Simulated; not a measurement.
# Be2Br2O2, HSE06: a self-consistent calculation at fixed positions

Program: an electronic-structure code (development build), plane waves with its own PAW datasets. The cell is a known structure type with other elements put in, at an estimated volume. It was generated, and needn't be a real material.

## Input

Lengths are in Å, energies in eV and positions fractional. Keys for the starting density, mixing and convergence are left out.

```yaml
crystal:
  lattice:
    - [3.564678, 0.0, 0.0]
    - [0.0, 3.564678, 0.0]
    - [0.0, 0.0, 6.842893]
  atoms:
    - { symbol: Be, position: [0.0, 0.5, 0.1789] }
    - { symbol: Be, position: [0.5, 0.0, 0.8211] }
    - { symbol: Br, position: [0.0, 0.5, 0.6183] }
    - { symbol: Br, position: [0.5, 0.0, 0.3817] }
    - { symbol: O, position: [0.0, 0.0, 0.0] }
    - { symbol: O, position: [0.5, 0.5, 0.0] }
kpoints:
  mp_grid: { grid: [3, 3, 2], shift: [0, 0, 0] }
magnetization:
  spin_polarized: false
scf:
  occupations: { method: gaussian, width: 0.2384 }
hamiltonian:
  pseudopotentials: { kind: paw }
  xc: hse06
basis:
  ecutwfc: 420
```

## Result

The hybrid ran on the mesh above. Its free energy and density were then corrected to a 5×5×3 mesh, by adding the change that a PBE run showed between the two meshes.

- Free energy: -6883.6138 eV per cell, -1147.2690 eV per atom (its zero depends on the PAW datasets)
- Valence electrons: 30
- k-points at the start of the run: 6
- Spin: not polarised

Electrons near each atom are the smooth valence density's integral over a sphere (radii in Å: Be 1.31, Br 1.40, O 0.95). The spheres may overlap, only waves up to 11 Å⁻¹ are summed, and the values aren't ionic charges.

| Atom | Electrons |
|---|---|
| Be 1 | 1.17 |
| Be 2 | 1.17 |
| Br 3 | 6.05 |
| Br 4 | 6.05 |
| O 5 | 5.40 |
| O 6 | 5.40 |

Long-wave Fourier components of the smooth valence density, as its integral over the cell times exp(-iG·r), in electrons:

| h k l | d, Å | Re | Im |
|---|---|---|---|
| 0 0 1 | 6.843 | 4.03 | 0.00 |
| 0 0 2 | 3.421 | 9.60 | 0.00 |
| 0 1 1 | 3.161 | 0.00 | -3.59 |
| 0 1 -1 | 3.161 | 0.00 | 3.59 |
| 1 0 1 | 3.161 | 0.00 | 3.59 |
| 1 0 -1 | 3.161 | 0.00 | -3.59 |
| 1 1 0 | 2.521 | 3.74 | 0.00 |
| 1 -1 0 | 2.521 | 3.74 | 0.00 |
| 0 1 2 | 2.468 | 0.00 | 3.81 |
| 0 1 -2 | 2.468 | 0.00 | -3.81 |
| 1 0 2 | 2.468 | 0.00 | -3.81 |
| 1 0 -2 | 2.468 | 0.00 | 3.81 |
| 1 1 1 | 2.365 | 9.44 | 0.00 |
| 1 1 -1 | 2.365 | 9.44 | 0.00 |

This state isn't known to be the ground state.
